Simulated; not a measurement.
# Pb4Te4Pd6, r2SCAN: a self-consistent calculation at fixed positions

Program: an electronic-structure code (development build), plane waves with its own PAW datasets. The cell is strained, with displaced atoms. It was generated, and needn't be a real material.

## Input

Lengths are in Å, energies in eV and positions fractional. Keys for the starting density, mixing and convergence are left out.

```yaml
crystal:
  lattice:
    - [8.401503, 0.094934, -0.177033]
    - [0.065557, 5.756154, -0.14274]
    - [-0.130058, -0.151856, 6.490526]
  atoms:
    - { symbol: Pb, position: [0.250231, 0.743723, 0.802045] }
    - { symbol: Pb, position: [0.751673, 0.250652, 0.200859] }
    - { symbol: Pb, position: [0.247309, 0.25721, 0.257326] }
    - { symbol: Pb, position: [0.750589, 0.751382, 0.745592] }
    - { symbol: Te, position: [0.953733, 0.254698, 0.671584] }
    - { symbol: Te, position: [0.544972, 0.25015, 0.668429] }
    - { symbol: Te, position: [0.455054, 0.75413, 0.326011] }
    - { symbol: Te, position: [0.040694, 0.754935, 0.335001] }
    - { symbol: Pd, position: [0.248064, 0.244086, 0.780851] }
    - { symbol: Pd, position: [0.752221, 0.759231, 0.213784] }
    - { symbol: Pd, position: [3.7e-05, 0.997086, 0.999294] }
    - { symbol: Pd, position: [0.503811, 0.50015, 0.003357] }
    - { symbol: Pd, position: [0.49862, 0.997862, 0.00455] }
    - { symbol: Pd, position: [0.999079, 0.495133, 0.003955] }
kpoints:
  mp_grid: { grid: [2, 3, 3], shift: [0.5, 0.5, 0.0] }
magnetization:
  spin_polarized: false
scf:
  occupations: { method: fermi_dirac }
  lower_state_search: "off"
hamiltonian:
  pseudopotentials: { kind: paw }
  xc: r2scan
basis:
  ecutwfc: 500
```

## Result

- Free energy: -117582.1779 eV per cell, -8398.7270 eV per atom (its zero depends on the PAW datasets)
- Energy extrapolated to zero smearing: -117582.0877 eV per cell
- Valence electrons: 228
- k-points at the start of the run: 9
- Spin: not polarised

Electrons near each atom are the smooth valence density's integral over a sphere (radii in Å: Pb 1.40, Te 1.40, Pd 1.40). The spheres may overlap, only waves up to 11 Å⁻¹ are summed, and the values aren't ionic charges.

| Atom | Electrons |
|---|---|
| Pb 1 | 12.03 |
| Pb 2 | 12.04 |
| Pb 3 | 11.95 |
| Pb 4 | 11.95 |
| Te 5 | 14.25 |
| Te 6 | 14.19 |
| Te 7 | 14.23 |
| Te 8 | 14.25 |
| Pd 9 | 17.43 |
| Pd 10 | 17.47 |
| Pd 11 | 17.44 |
| Pd 12 | 17.53 |
| Pd 13 | 17.45 |
| Pd 14 | 17.52 |

Long-wave Fourier components of the smooth valence density, as its integral over the cell times exp(-iG·r), in electrons:

| h k l | d, Å | Re | Im |
|---|---|---|---|
| 1 0 0 | 8.395 | 0.89 | 0.85 |
| 0 0 1 | 6.481 | 51.4 | -1.03 |
| 0 1 0 | 5.750 | 0.96 | 0.01 |
| 1 0 -1 | 5.233 | -16.9 | 0.13 |
| 1 0 1 | 5.033 | 16.1 | 1.14 |
| 1 1 0 | 4.792 | -16.5 | -0.14 |
| 1 -1 0 | 4.698 | 15.9 | 0.88 |
| 0 1 -1 | 4.406 | -31.6 | 1.51 |
| 0 1 1 | 4.203 | 31.1 | 0.10 |
| 2 0 0 | 4.197 | 29.7 | 0.45 |
| 1 1 -1 | 3.974 | -6.22 | -1.78 |
| 1 -1 1 | 3.833 | 6.53 | 0.96 |
| 1 -1 -1 | 3.775 | 4.04 | 0.87 |
| 1 1 1 | 3.743 | -3.97 | -1.03 |

This state isn't known to be the ground state.
